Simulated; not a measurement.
# O7Be4Te, RPBE: a self-consistent calculation at fixed positions

Program: an electronic-structure code (development build), plane waves with its own PAW datasets. The cell is strained, with displaced atoms. It was generated, and needn't be a real material.

## Input

Lengths are in Å, energies in eV and positions fractional. Keys for the starting density, mixing and convergence are left out.

```yaml
crystal:
  lattice:
    - [-0.010441, 3.811399, 3.785174]
    - [3.818637, 0.048058, 3.726675]
    - [3.82918, 3.763443, 0.037516]
  atoms:
    - { symbol: O, position: [0.758423, 0.772723, 0.759621] }
    - { symbol: O, position: [0.747288, 0.253705, 0.244882] }
    - { symbol: O, position: [0.703653, 0.309918, 0.729896] }
    - { symbol: O, position: [0.256075, 0.755621, 0.726147] }
    - { symbol: O, position: [0.206952, 0.786155, 0.261696] }
    - { symbol: O, position: [0.731259, 0.758665, 0.244503] }
    - { symbol: O, position: [0.242234, 0.240879, 0.759367] }
    - { symbol: Be, position: [0.602734, 0.612395, 0.64182] }
    - { symbol: Be, position: [0.067818, 0.582577, 0.680132] }
    - { symbol: Be, position: [0.656433, 0.640446, 0.090336] }
    - { symbol: Be, position: [0.656189, 0.137527, 0.607096] }
    - { symbol: Te, position: [0.016356, 0.017835, 0.973701] }
kpoints:
  mp_grid: { grid: [4, 4, 4], shift: [0.0, 0.0, 0.5] }
magnetization:
  spin_polarized: false
scf:
  occupations: { method: fermi_dirac }
  lower_state_search: "off"
hamiltonian:
  pseudopotentials: { kind: paw }
  xc: rpbe
basis:
  ecutwfc: 420
```

## Result

- Free energy: -11350.8196 eV per cell, -945.9016 eV per atom (its zero depends on the PAW datasets)
- Energy extrapolated to zero smearing: -11350.8195 eV per cell
- Valence electrons: 66
- k-points at the start of the run: 32
- Spin: not polarised

Electrons near each atom are the smooth valence density's integral over a sphere (radii in Å: O 0.95, Be 1.31, Te 1.40). The spheres may overlap, only waves up to 11 Å⁻¹ are summed, and the values aren't ionic charges.

| Atom | Electrons |
|---|---|
| O 1 | 6.09 |
| O 2 | 5.90 |
| O 3 | 6.01 |
| O 4 | 5.86 |
| O 5 | 5.86 |
| O 6 | 5.85 |
| O 7 | 6.10 |
| Be 8 | 5.69 |
| Be 9 | 5.03 |
| Be 10 | 5.06 |
| Be 11 | 4.73 |
| Te 12 | 15.77 |

Long-wave Fourier components of the smooth valence density, as the integral over the cell of the density times exp(-iG·r), in electrons:

| h k l | d, Å | Re | Im |
|---|---|---|---|
| 1 0 0 | 4.406 | 10.2 | 5.93 |
| 1 1 1 | 4.389 | 7.98 | -6.96 |
| 0 0 1 | 4.330 | 9.66 | 8.62 |
| 0 1 0 | 4.314 | 10.6 | 5.40 |
| 0 1 1 | 3.829 | 15.3 | -1.94 |
| 1 0 1 | 3.763 | 16.0 | -0.29 |
| 1 1 0 | 3.736 | 15.2 | -2.90 |
| 2 1 1 | 2.686 | 4.23 | -6.65 |
| 1 1 2 | 2.684 | 3.91 | -1.45 |
| 1 -1 0 | 2.683 | 5.45 | -3.76 |
| 1 0 -1 | 2.682 | 3.72 | -0.14 |
| 1 2 1 | 2.667 | 3.22 | -6.12 |
| 0 1 -1 | 2.618 | 4.13 | -0.48 |
| 1 -1 -1 | 2.309 | 8.44 | -4.64 |

This state isn't known to be the ground state.
